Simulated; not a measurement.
# Bi2As2O8, r2SCAN: a self-consistent calculation at fixed positions

Program: an electronic-structure code (development build), plane waves with its own PAW datasets. The cell is a slab in vacuum. It was generated, and needn't be a real material.

## Input

Lengths are in Å, energies in eV and positions fractional. Keys for the starting density, mixing and convergence are left out.

```yaml
crystal:
  lattice:
    - [5.215078, 0.0, 0.0]
    - [-2.193139, 6.539559, 0.0]
    - [0.0, 0.0, 20.4611904]
  atoms:
    - { symbol: Bi, position: [0.520753, 0.046688, 0.4154206] }
    - { symbol: Bi, position: [0.388962, 0.794057, 0.5845794] }
    - { symbol: As, position: [0.110997, 0.212834, 0.52561451] }
    - { symbol: As, position: [0.799874, 0.63337, 0.47117821] }
    - { symbol: O, position: [0.26464, 0.129353, 0.57915774] }
    - { symbol: O, position: [0.617179, 0.564456, 0.53923511] }
    - { symbol: O, position: [0.789702, 0.024918, 0.51124437] }
    - { symbol: O, position: [0.856003, 0.412423, 0.43927968] }
    - { symbol: O, position: [0.634334, 0.712171, 0.41702188] }
    - { symbol: O, position: [0.278093, 0.273353, 0.4611884] }
    - { symbol: O, position: [0.102514, 0.814066, 0.48763338] }
    - { symbol: O, position: [0.041369, 0.409248, 0.55717992] }
kpoints:
  mp_grid: { grid: [4, 3, 1], shift: [0.0, 0.5, 0.0] }
magnetization:
  spin_polarized: false
scf:
  occupations: { method: gaussian, width: 0.0371 }
  lower_state_search: "off"
hamiltonian:
  pseudopotentials: { kind: paw }
  xc: r2scan
efield:
  axis: 3
  dipole_correction: true
  amplitude: 0.254
basis:
  ecutwfc: 500
```

## Result

- Free energy: -39088.8646 eV per cell, -3257.4054 eV per atom (its zero depends on the PAW datasets)
- Energy extrapolated to zero smearing: -39088.8646 eV per cell
- Valence electrons: 108
- k-points at the start of the run: 7
- Spin: not polarised

Electrons near each atom are the smooth valence density's integral over a sphere (radii in Å: Bi 1.40, As 1.40, O 0.95). The spheres may overlap, only waves up to 11 Å⁻¹ are summed, and the values aren't ionic charges.

| Atom | Electrons |
|---|---|
| Bi 1 | 12.33 |
| Bi 2 | 12.30 |
| As 3 | 17.70 |
| As 4 | 16.88 |
| O 5 | 5.88 |
| O 6 | 5.74 |
| O 7 | 5.67 |
| O 8 | 5.65 |
| O 9 | 5.84 |
| O 10 | 5.89 |
| O 11 | 5.73 |
| O 12 | 5.78 |

Long-wave Fourier components of the smooth valence density, as its integral over the cell times exp(-iG·r), in electrons:

| h k l | d, Å | Re | Im |
|---|---|---|---|
| 0 0 1 | 20.461 | -99.7 | -0.63 |
| 0 0 2 | 10.231 | 77.5 | 1.01 |
| 0 0 3 | 6.820 | -48.2 | -1.00 |
| 0 1 0 | 6.540 | 3.76 | 1.32 |
| 0 1 1 | 6.229 | -2.71 | -0.69 |
| 0 1 -1 | 6.229 | -1.86 | -0.21 |
| 0 1 2 | 5.510 | -1.53 | -1.76 |
| 0 1 -2 | 5.510 | -1.25 | -1.65 |
| 0 0 4 | 5.115 | 19.8 | 0.65 |
| 1 0 0 | 4.944 | -1.05 | -0.05 |
| 1 0 1 | 4.806 | 10.0 | 2.70 |
| 1 0 -1 | 4.806 | -13.2 | -3.89 |
| 1 -1 0 | 4.734 | 5.56 | -0.14 |
| 0 1 3 | 4.720 | 7.54 | 5.15 |

This state isn't known to be the ground state.
